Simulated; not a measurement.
# BaH2S2, a composed functional: a self-consistent calculation at fixed positions

Program: an electronic-structure code (development build), plane waves with its own PAW datasets. The system is an isolated atom, molecule or cluster in a periodic box.

## Input

Lengths are in Å, energies in eV and positions fractional. Keys for the starting density, mixing and convergence are left out.

```yaml
crystal:
  lattice:
    - [14.776647, 0.0, 0.0]
    - [0.0, 14.776647, 0.0]
    - [0.0, 0.0, 14.776647]
  atoms:
    - { symbol: Ba, position: [0.5, 0.5, 0.5] }
    - { symbol: H, position: [0.587550252, 0.587550252, 0.587550252] }
    - { symbol: H, position: [0.587550252, 0.412449748, 0.412449748] }
    - { symbol: S, position: [0.385132183, 0.614867817, 0.385132183] }
    - { symbol: S, position: [0.385132183, 0.385132183, 0.614867817] }
kpoints:
  mp_grid: { grid: [1, 1, 1], shift: [0, 0, 0] }
magnetization:
  spin_polarized: false
scf:
  occupations: { method: gaussian, width: 0.0861 }
hamiltonian:
  pseudopotentials: { kind: paw }
  xc: { exchange: pbesol, correlation: pbesol, exx: { coeff: 0.397 } }
basis:
  ecutwfc: 420
```

## Result

- Free energy: -7716.7641 eV per cell, -1543.3528 eV per atom (its zero depends on the PAW datasets)
- Valence electrons: 24
- k-points at the start of the run: 1
- Spin: not polarised

Electrons near each atom are the smooth valence density's integral over a sphere (radii in Å: Ba 1.40, H 0.66, S 1.32). The spheres may overlap, only waves up to 11 Å⁻¹ are summed, and the values aren't ionic charges.

| Atom | Electrons |
|---|---|
| Ba 1 | 7.38 |
| H 2 | 0.52 |
| H 3 | 0.52 |
| S 4 | 4.89 |
| S 5 | 4.89 |

Long-wave Fourier components of the smooth valence density, as its integral over the cell times exp(-iG·r), in electrons:

| h k l | d, Å | Re | Im |
|---|---|---|---|
| 0 0 1 | 14.777 | -19.7 | 0.00 |
| 0 1 0 | 14.777 | -19.7 | 0.00 |
| 1 0 0 | 14.777 | -19.8 | -6.83 |
| 0 1 1 | 10.449 | 21.0 | 0.00 |
| 0 1 -1 | 10.449 | 12.1 | 0.00 |
| 1 0 1 | 10.449 | 16.6 | 4.80 |
| 1 0 -1 | 10.449 | 16.6 | 4.80 |
| 1 1 0 | 10.449 | 16.6 | 4.80 |
| 1 -1 0 | 10.449 | 16.6 | 4.80 |
| 1 1 1 | 8.531 | -17.3 | -6.90 |
| 1 1 -1 | 8.531 | -11.0 | 0.18 |
| 1 -1 1 | 8.531 | -11.0 | 0.18 |
| 1 -1 -1 | 8.531 | -17.3 | -6.90 |
| 0 0 2 | 7.388 | 10.1 | 0.00 |

This state isn't known to be the ground state.
